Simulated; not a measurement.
# YH2, PBE: a self-consistent calculation at fixed positions

Program: an electronic-structure code (development build), plane waves with its own PAW datasets. The cell is a known structure type with other elements put in, at an estimated volume. It was generated, and needn't be a real material.

## Input

Lengths are in Å, energies in eV and positions fractional. Keys for the starting density, mixing and convergence are left out.

```yaml
crystal:
  lattice:
    - [0.0, 2.590864, 2.590864]
    - [2.590864, 0.0, 2.590864]
    - [2.590864, 2.590864, 0.0]
  atoms:
    - { symbol: "Y", position: [0.0, 0.0, 0.0] }
    - { symbol: H, position: [0.25, 0.25, 0.25] }
    - { symbol: H, position: [0.75, 0.75, 0.75] }
kpoints:
  mp_grid: { grid: [6, 6, 6], shift: [0.0, 0.0, 0.0] }
magnetization:
  spin_polarized: false
scf:
  occupations: { method: fermi_dirac, width: 0.0132 }
  lower_state_search: "off"
hamiltonian:
  pseudopotentials: { kind: paw }
  xc: pbe
basis:
  ecutwfc: 420
```

## Result

- Free energy: -3882.5502 eV per cell, -1294.1834 eV per atom (its zero depends on the PAW datasets)
- Energy extrapolated to zero smearing: -3882.5496 eV per cell
- Valence electrons: 13
- k-points at the start of the run: 16
- Spin: not polarised

Electrons near each atom are the smooth valence density's integral over a sphere (radii in Å: Y 1.40, H 0.66). The spheres may overlap, only waves up to 11 Å⁻¹ are summed, and the values aren't ionic charges.

| Atom | Electrons |
|---|---|
| Y 1 | 8.92 |
| H 2 | 0.70 |
| H 3 | 0.70 |

Long-wave Fourier components of the smooth valence density, as its integral over the cell times exp(-iG·r), in electrons:

| h k l | d, Å | Re | Im |
|---|---|---|---|
| 0 0 1 | 2.992 | 5.19 | 0.00 |
| 0 1 0 | 2.992 | 5.19 | 0.00 |
| 1 0 0 | 2.992 | 5.19 | 0.00 |
| 1 1 1 | 2.992 | 5.19 | 0.00 |
| 0 1 1 | 2.591 | 3.07 | 0.00 |
| 1 0 1 | 2.591 | 3.07 | 0.00 |
| 1 1 0 | 2.591 | 3.07 | 0.00 |
| 0 1 -1 | 1.832 | 3.21 | 0.00 |
| 1 0 -1 | 1.832 | 3.21 | 0.00 |
| 1 1 2 | 1.832 | 3.21 | 0.00 |
| 1 -1 0 | 1.832 | 3.21 | 0.00 |
| 1 2 1 | 1.832 | 3.21 | 0.00 |
| 2 1 1 | 1.832 | 3.21 | 0.00 |
| 0 1 2 | 1.562 | 1.46 | 0.00 |

This state isn't known to be the ground state.
